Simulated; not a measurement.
# Cs2Eu7, r2SCAN: a self-consistent calculation at fixed positions

Program: an electronic-structure code (development build), plane waves with its own PAW datasets. The cell is a known structure type with other elements put in, at an estimated volume. It was generated, and needn't be a real material.

## Input

Lengths are in Å, energies in eV and positions fractional. Keys for the starting density, mixing and convergence are left out.

```yaml
crystal:
  lattice:
    - [6.270311, 0.0, 0.0]
    - [-3.135156, 5.430253, 0.0]
    - [0.0, 0.0, 11.335656]
  atoms:
    - { symbol: Cs, position: [0.3333, 0.6667, 0.25] }
    - { symbol: Cs, position: [0.6667, 0.3333, 0.75] }
    - { symbol: Eu, position: [0.3333, 0.6667, 0.917] }
    - { symbol: Eu, position: [0.6667, 0.3333, 0.083] }
    - { symbol: Eu, position: [0.3333, 0.6667, 0.583] }
    - { symbol: Eu, position: [0.6667, 0.3333, 0.417] }
    - { symbol: Eu, position: [0.0, 0.0, 0.333] }
    - { symbol: Eu, position: [0.0, 0.0, 0.667] }
    - { symbol: Eu, position: [0.0, 0.0, 0.0] }
kpoints:
  mp_grid: { grid: [4, 4, 2], shift: [0.0, 0.0, 0.5] }
magnetization:
  spin_polarized: false
scf:
  occupations: { method: fermi_dirac }
  lower_state_search: standard
hamiltonian:
  pseudopotentials: { kind: paw }
  xc: r2scan
basis:
  ecutwfc: 500
```

## Result

- Free energy: -72775.8922 eV per cell, -8086.2102 eV per atom (its zero depends on the PAW datasets)
- Energy extrapolated to zero smearing: -72775.2757 eV per cell
- Valence electrons: 137
- k-points at the start of the run: 16 (the crystal's symmetry wasn't imposed)
- Spin: not polarised

Electrons near each atom are the smooth valence density's integral over a sphere (radii in Å: Cs 1.40, Eu 1.40). The spheres may overlap, only waves up to 11 Å⁻¹ are summed, and the values aren't ionic charges.

| Atom | Electrons |
|---|---|
| Cs 1 | 6.71 |
| Cs 2 | 6.71 |
| Eu 3 | 14.68 |
| Eu 4 | 14.68 |
| Eu 5 | 14.69 |
| Eu 6 | 14.69 |
| Eu 7 | 14.69 |
| Eu 8 | 14.69 |
| Eu 9 | 14.71 |

Long-wave Fourier components of the smooth valence density, as its integral over the cell times exp(-iG·r), in electrons:

| h k l | d, Å | Re | Im |
|---|---|---|---|
| 0 0 1 | 11.336 | 0.07 | 0.00 |
| 0 0 2 | 5.668 | 15.5 | 0.00 |
| 0 1 0 | 5.430 | 7.69 | 0.00 |
| 1 -1 0 | 5.430 | 7.64 | 0.00 |
| 1 0 0 | 5.430 | 7.69 | 0.00 |
| 0 1 1 | 4.897 | -12.9 | 0.00 |
| 0 1 -1 | 4.897 | 12.9 | 0.00 |
| 1 -1 1 | 4.897 | -12.9 | 0.00 |
| 1 -1 -1 | 4.897 | 12.9 | 0.00 |
| 1 0 1 | 4.897 | 12.9 | 0.00 |
| 1 0 -1 | 4.897 | -12.9 | 0.00 |
| 0 1 2 | 3.921 | -7.27 | 0.00 |
| 0 1 -2 | 3.921 | -7.32 | 0.00 |
| 1 -1 2 | 3.921 | -7.28 | 0.00 |

This state isn't known to be the ground state.
